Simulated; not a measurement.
# CH4, BLYP: a self-consistent calculation at fixed positions

Program: an electronic-structure code (development build), plane waves with its own PAW datasets. The system is an isolated atom, molecule or cluster in a periodic box.

## Input

Lengths are in Å, energies in eV and positions fractional. Keys for the starting density, mixing and convergence are left out.

```yaml
crystal:
  lattice:
    - [8.904844, 0.0, 0.0]
    - [0.0, 8.920442, 0.0]
    - [0.0, 0.0, 8.793178]
  atoms:
    - { symbol: C, position: [0.507352046, 0.479656401, 0.532384689] }
    - { symbol: H, position: [0.543947993, 0.595145318, 0.563908576] }
    - { symbol: H, position: [0.594436163, 0.404854682, 0.565890948] }
    - { symbol: H, position: [0.489336829, 0.476526525, 0.410714154] }
    - { symbol: H, position: [0.405563837, 0.452387294, 0.589285846] }
kpoints:
  mp_grid: { grid: [1, 1, 1], shift: [0.0, 0.0, 0.0] }
magnetization:
  spin_polarized: false
scf:
  occupations: { method: gaussian, width: 0.1489 }
  lower_state_search: "off"
hamiltonian:
  pseudopotentials: { kind: paw }
  xc: blyp
basis:
  ecutwfc: 420
```

## Result

- Free energy: -316.7050 eV per cell, -63.3410 eV per atom (its zero depends on the PAW datasets)
- Energy extrapolated to zero smearing: -316.7050 eV per cell
- Valence electrons: 8
- k-points at the start of the run: 1
- Spin: not polarised

Electrons near each atom are the smooth valence density's integral over a sphere (radii in Å: C 1.06, H 0.66). The spheres may overlap, only waves up to 11 Å⁻¹ are summed, and the values aren't ionic charges.

| Atom | Electrons |
|---|---|
| C 1 | 4.63 |
| H 2 | 0.85 |
| H 3 | 0.91 |
| H 4 | 0.88 |
| H 5 | 0.91 |

Long-wave Fourier components of the smooth valence density, as its integral over the cell times exp(-iG·r), in electrons:

| h k l | d, Å | Re | Im |
|---|---|---|---|
| 0 1 0 | 8.920 | -7.16 | -0.89 |
| 1 0 0 | 8.905 | -7.21 | 0.37 |
| 0 0 1 | 8.793 | -7.05 | 1.51 |
| 1 1 0 | 6.302 | 6.49 | 0.49 |
| 1 -1 0 | 6.302 | 6.47 | -1.00 |
| 0 1 1 | 6.262 | 6.48 | -0.51 |
| 0 1 -1 | 6.262 | 6.16 | 2.07 |
| 1 0 1 | 6.257 | 6.28 | -1.65 |
| 1 0 -1 | 6.257 | 6.46 | 0.92 |
| 1 1 1 | 5.122 | -5.81 | 0.70 |
| 1 1 -1 | 5.122 | -5.69 | -1.48 |
| 1 -1 1 | 5.122 | -5.55 | 2.02 |
| 1 -1 -1 | 5.122 | -5.88 | -0.20 |
| 0 2 0 | 4.460 | 5.15 | 1.48 |

This state isn't known to be the ground state.
